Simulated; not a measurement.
# AuAgCs2Cl6, a composed functional: a self-consistent calculation at fixed positions

Program: an electronic-structure code (development build), plane waves with its own PAW datasets. The cell is strained, with displaced atoms. It was generated, and needn't be a real material.

## Input

Lengths are in Å, energies in eV and positions fractional. Keys for the starting density, mixing and convergence are left out.

```yaml
crystal:
  lattice:
    - [-0.108893, 7.309913, -0.067232]
    - [7.40575, -0.108893, 0.12039]
    - [3.558625, 3.650661, -5.683949]
  atoms:
    - { symbol: Au, position: [0.035735, 0.024799, 0.011667] }
    - { symbol: Ag, position: [0.533384, 0.541284, 0.946401] }
    - { symbol: Cs, position: [0.71743, 0.301895, 0.514106] }
    - { symbol: Cs, position: [0.238701, 0.730033, 0.492351] }
    - { symbol: Cl, position: [0.285089, 0.268683, 0.485968] }
    - { symbol: Cl, position: [0.686838, 0.664224, 0.583986] }
    - { symbol: Cl, position: [0.216819, 0.23687, 0.9928] }
    - { symbol: Cl, position: [0.20586, 0.80457, 0.022048] }
    - { symbol: Cl, position: [0.785781, 0.785952, 0.979404] }
    - { symbol: Cl, position: [0.76618, 0.22342, 0.017778] }
kpoints:
  mp_grid: { grid: [3, 3, 3], shift: [0.0, 0.5, 0.5] }
magnetization:
  spin_polarized: false
scf:
  occupations: { method: fermi_dirac }
  lower_state_search: "off"
hamiltonian:
  pseudopotentials: { kind: paw }
  xc: { exchange: b88, correlation: lyp }
basis:
  ecutwfc: 420
```

## Result

- Free energy: -38675.0701 eV per cell, -3867.5070 eV per atom (its zero depends on the PAW datasets)
- Energy extrapolated to zero smearing: -38675.0683 eV per cell
- Valence electrons: 98
- k-points at the start of the run: 14
- Spin: not polarised

Electrons near each atom are the smooth valence density's integral over a sphere (radii in Å: Au 1.40, Ag 1.40, Cs 1.40, Cl 1.28). The spheres may overlap, only waves up to 11 Å⁻¹ are summed, and the values aren't ionic charges.

| Atom | Electrons |
|---|---|
| Au 1 | 18.47 |
| Ag 2 | 18.09 |
| Cs 3 | 6.70 |
| Cs 4 | 6.67 |
| Cl 5 | 6.17 |
| Cl 6 | 6.42 |
| Cl 7 | 6.79 |
| Cl 8 | 6.46 |
| Cl 9 | 6.16 |
| Cl 10 | 6.17 |

Long-wave Fourier components of the smooth valence density, as the integral over the cell of the density times exp(-iG·r), in electrons:

| h k l | d, Å | Re | Im |
|---|---|---|---|
| 0 1 0 | 6.301 | -1.93 | 0.78 |
| 1 0 1 | 6.203 | 3.20 | -6.71 |
| 0 1 1 | 6.122 | 7.71 | -6.05 |
| 1 0 0 | 6.106 | -0.17 | -0.32 |
| 0 0 1 | 5.708 | 31.3 | 6.59 |
| 1 -1 0 | 5.277 | 33.5 | -5.47 |
| 1 1 1 | 5.125 | 29.7 | -9.83 |
| 1 -1 1 | 3.944 | 28.3 | 9.53 |
| 1 1 0 | 3.832 | 27.8 | -12.9 |
| 1 -1 -1 | 3.809 | 27.9 | -5.49 |
| 1 1 2 | 3.795 | 25.1 | -5.74 |
| 0 2 1 | 3.700 | 26.0 | -4.78 |
| 2 0 1 | 3.653 | 25.9 | -7.10 |
| 0 1 -1 | 3.428 | 10.7 | 8.59 |

This state isn't known to be the ground state.
